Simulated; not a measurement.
# Ga6Nb10, PBE: a self-consistent calculation at fixed positions

Program: an electronic-structure code (development build), plane waves with its own PAW datasets. The cell is disordered. It was generated, and needn't be a real material.

## Input

Lengths are in Å, energies in eV and positions fractional. Keys for the starting density, mixing and convergence are left out.

```yaml
crystal:
  lattice:
    - [7.210995, 0.08177, 0.027148]
    - [0.358193, 5.680756, -0.108402]
    - [0.104432, -1.113722, 6.538512]
  atoms:
    - { symbol: Ga, position: [0.539311, 0.983872, 0.59465] }
    - { symbol: Ga, position: [0.450746, 0.091682, 0.0296] }
    - { symbol: Ga, position: [0.299947, 0.828079, 0.826608] }
    - { symbol: Ga, position: [0.792057, 0.727456, 0.504643] }
    - { symbol: Ga, position: [0.548255, 0.369241, 0.756095] }
    - { symbol: Ga, position: [0.742178, 0.064936, 0.851681] }
    - { symbol: Nb, position: [0.110097, 0.076345, 0.62605] }
    - { symbol: Nb, position: [0.789585, 0.266508, 0.490256] }
    - { symbol: Nb, position: [0.347963, 0.726794, 0.345783] }
    - { symbol: Nb, position: [0.631051, 0.440512, 0.124917] }
    - { symbol: Nb, position: [0.723015, 0.901215, 0.180311] }
    - { symbol: Nb, position: [0.26663, 0.458978, 0.966205] }
    - { symbol: Nb, position: [0.089973, 0.558739, 0.626202] }
    - { symbol: Nb, position: [0.365253, 0.258752, 0.397273] }
    - { symbol: Nb, position: [0.989855, 0.462881, 0.228969] }
    - { symbol: Nb, position: [0.092182, 0.977835, 0.150817] }
kpoints:
  mp_grid: { grid: [3, 3, 3], shift: [0.0, 0.5, 0.0] }
magnetization:
  spin_polarized: false
scf:
  occupations: { method: fermi_dirac }
  lower_state_search: "off"
hamiltonian:
  pseudopotentials: { kind: paw }
  xc: pbe
basis:
  ecutwfc: 420
```

## Result

- Free energy: -68210.0447 eV per cell, -4263.1278 eV per atom (its zero depends on the PAW datasets)
- Energy extrapolated to zero smearing: -68209.8333 eV per cell
- Valence electrons: 208
- k-points at the start of the run: 14
- Spin: not polarised

Electrons near each atom are the smooth valence density's integral over a sphere (radii in Å: Ga 1.40, Nb 1.40). The spheres may overlap, only waves up to 11 Å⁻¹ are summed, and the values aren't ionic charges.

| Atom | Electrons |
|---|---|
| Ga 1 | 13.00 |
| Ga 2 | 13.04 |
| Ga 3 | 12.84 |
| Ga 4 | 12.69 |
| Ga 5 | 12.92 |
| Ga 6 | 12.66 |
| Nb 7 | 11.54 |
| Nb 8 | 11.74 |
| Nb 9 | 11.62 |
| Nb 10 | 11.78 |
| Nb 11 | 11.70 |
| Nb 12 | 11.79 |
| Nb 13 | 11.75 |
| Nb 14 | 11.69 |
| Nb 15 | 11.70 |
| Nb 16 | 11.46 |

Long-wave Fourier components of the smooth valence density, as its integral over the cell times exp(-iG·r), in electrons:

| h k l | d, Å | Re | Im |
|---|---|---|---|
| 1 0 0 | 7.188 | -18.6 | -2.47 |
| 0 0 1 | 6.515 | -7.57 | 0.10 |
| 0 1 0 | 5.577 | 12.5 | -9.68 |
| 1 0 1 | 4.906 | -7.58 | -17.3 |
| 1 0 -1 | 4.752 | -16.9 | -0.16 |
| 0 1 -1 | 4.693 | -0.79 | -14.9 |
| 1 1 0 | 4.585 | -2.59 | 16.8 |
| 1 -1 0 | 4.247 | -17.7 | -5.08 |
| 1 1 -1 | 4.010 | 23.9 | -1.54 |
| 0 1 1 | 3.892 | 8.83 | 3.34 |
| 1 -1 1 | 3.854 | -0.34 | -12.6 |
| 2 0 0 | 3.594 | -12.4 | -6.00 |
| 1 1 1 | 3.534 | 3.51 | 19.9 |
| 1 -1 -1 | 3.321 | 1.56 | 11.2 |

This state isn't known to be the ground state.
